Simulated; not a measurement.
# CrO3Ba, PBE0: a self-consistent calculation at fixed positions

Program: an electronic-structure code (development build), plane waves with its own PAW datasets. The cell is a known structure type with other elements put in, at an estimated volume. It was generated, and needn't be a real material.

## Input

Lengths are in Å, energies in eV and positions fractional. Keys for the starting density, mixing and convergence are left out.

```yaml
crystal:
  lattice:
    - [4.049622, 0.0, 0.0]
    - [0.0, 4.049622, 0.0]
    - [0.0, 0.0, 4.049622]
  atoms:
    - { symbol: Cr, position: [0.5, 0.5, 0.5], spin: 3.0 }
    - { symbol: O, position: [0.5, 0.5, 0.0] }
    - { symbol: O, position: [0.0, 0.5, 0.5] }
    - { symbol: O, position: [0.5, 0.0, 0.5] }
    - { symbol: Ba, position: [0.0, 0.0, 0.0] }
kpoints:
  mp_grid: { grid: [5, 5, 5], shift: [0, 0, 0] }
magnetization:
  spin_polarized: true
scf:
  occupations: { method: fermi_dirac, width: 0.0487 }
hamiltonian:
  pseudopotentials: { kind: paw }
  xc: pbe0
basis:
  ecutwfc: 420
```

## Result

- Free energy: -11035.5525 eV per cell, -2207.1105 eV per atom (its zero depends on the PAW datasets)
- Energy extrapolated to zero smearing: -11035.5525 eV per cell
- Valence electrons: 42
- k-points at the start of the run: 10
- Spin: collinear
- Total spin moment of the cell: about 2.0 μB

Electrons near each atom are the smooth valence density's integral over a sphere (radii in Å: Cr 1.40, O 0.95, Ba 1.40). The spheres may overlap, only waves up to 11 Å⁻¹ are summed, and the values aren't ionic charges. The spin moments are the program's own, from other spheres that don't overlap.

| Atom | Electrons | Spin moment, μB |
|---|---|---|
| Cr 1 | 13.59 | 1.90 |
| O 2 | 5.67 | -0.06 |
| O 3 | 5.67 | -0.06 |
| O 4 | 5.67 | -0.06 |
| Ba 5 | 7.39 | 0.00 |

Long-wave Fourier components of the smooth valence density, as the integral over the cell of the density times exp(-iG·r), in electrons:

| h k l | d, Å | Re | Im |
|---|---|---|---|
| 0 0 1 | 4.050 | -10.5 | 0.00 |
| 0 1 0 | 4.050 | -10.5 | 0.00 |
| 1 0 0 | 4.050 | -10.5 | 0.00 |
| 0 1 1 | 2.864 | 7.59 | 0.00 |
| 0 1 -1 | 2.864 | 7.52 | 0.00 |
| 1 0 1 | 2.864 | 7.52 | 0.00 |
| 1 0 -1 | 2.864 | 7.59 | 0.00 |
| 1 1 0 | 2.864 | 7.52 | 0.00 |
| 1 -1 0 | 2.864 | 7.59 | 0.00 |
| 1 1 1 | 2.338 | 5.28 | 0.00 |
| 1 1 -1 | 2.338 | 5.28 | 0.00 |
| 1 -1 1 | 2.338 | 5.28 | 0.00 |
| 1 -1 -1 | 2.338 | 5.29 | 0.00 |
| 0 0 2 | 2.025 | 16.8 | 0.00 |

This state isn't known to be the ground state. A hybrid can settle in a wrong state on a partly filled d or f shell, so these values are doubtful.
